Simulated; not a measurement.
# Ti4O2, PBE with spin-orbit coupling: a self-consistent calculation at fixed positions

Program: an electronic-structure code (development build), plane waves with its own PAW datasets. The cell is a known structure type with other elements put in, at an estimated volume. It was generated, and needn't be a real material.

## Input

Lengths are in Å, energies in eV and positions fractional. Keys for the starting density, mixing and convergence are left out.

```yaml
crystal:
  lattice:
    - [0.0, 4.187942, 0.0]
    - [4.187942, 0.0, 0.0]
    - [2.093971, 2.093971, -3.988517]
  atoms:
    - { symbol: Ti, position: [0.258, 0.258, 0.484], spin: 1, spin_axis: [0.42152, 0.42152, -0.8029] }
    - { symbol: Ti, position: [0.008, 0.508, 0.984], spin: 1, spin_axis: [0.42152, 0.42152, -0.8029] }
    - { symbol: Ti, position: [0.492, 0.992, 0.016], spin: 1, spin_axis: [0.42152, 0.42152, -0.8029] }
    - { symbol: Ti, position: [0.742, 0.742, 0.516], spin: 1, spin_axis: [0.42152, 0.42152, -0.8029] }
    - { symbol: O, position: [0.0, 0.0, 0.0] }
    - { symbol: O, position: [0.75, 0.25, 0.5] }
kpoints:
  mp_grid: { grid: [5, 5, 5], shift: [0.0, 0.0, 0.0] }
magnetization:
  noncollinear: true
  spin_orbit: true
scf:
  occupations: { method: fermi_dirac }
hamiltonian:
  pseudopotentials: { kind: paw_fr }
  xc: pbe
basis:
  ecutwfc: 420
```

## Result

- Free energy: -11139.2244 eV per cell, -1856.5374 eV per atom (its zero depends on the PAW datasets)
- Energy extrapolated to zero smearing: -11139.1512 eV per cell
- Valence electrons: 60
- k-points at the start of the run: 39
- Spin: spinor wavefunctions, with every site's spin moment under 0.01 μB

Electrons near each atom are the smooth valence density's integral over a sphere (radii in Å: Ti 1.40, O 0.95). The spheres may overlap, only waves up to 11 Å⁻¹ are summed, and the values aren't ionic charges.

| Atom | Electrons |
|---|---|
| Ti 1 | 11.37 |
| Ti 2 | 11.37 |
| Ti 3 | 11.37 |
| Ti 4 | 11.37 |
| O 5 | 5.83 |
| O 6 | 5.83 |

Long-wave Fourier components of the smooth valence density, as its integral over the cell times exp(-iG·r), in electrons:

| h k l | d, Å | Re | Im |
|---|---|---|---|
| 0 1 0 | 3.708 | 3.86 | -3.86 |
| 0 1 1 | 3.708 | 3.86 | 3.86 |
| 1 0 0 | 3.708 | 3.86 | 3.86 |
| 1 0 1 | 3.708 | 3.86 | -3.86 |
| 1 1 0 | 2.378 | -16.1 | 0.00 |
| 1 1 2 | 2.378 | -16.1 | 0.00 |
| 1 -1 1 | 2.378 | -16.1 | 0.00 |
| 1 -1 -1 | 2.378 | -16.1 | 0.00 |
| 0 1 2 | 2.245 | 5.04 | -5.04 |
| 0 1 -1 | 2.245 | 5.04 | 5.04 |
| 1 0 2 | 2.245 | 5.04 | 5.04 |
| 1 0 -1 | 2.245 | 5.04 | -5.04 |
| 0 2 1 | 2.094 | 26.9 | 0.00 |
| 2 0 1 | 2.094 | 26.9 | 0.00 |

This state isn't known to be the ground state.
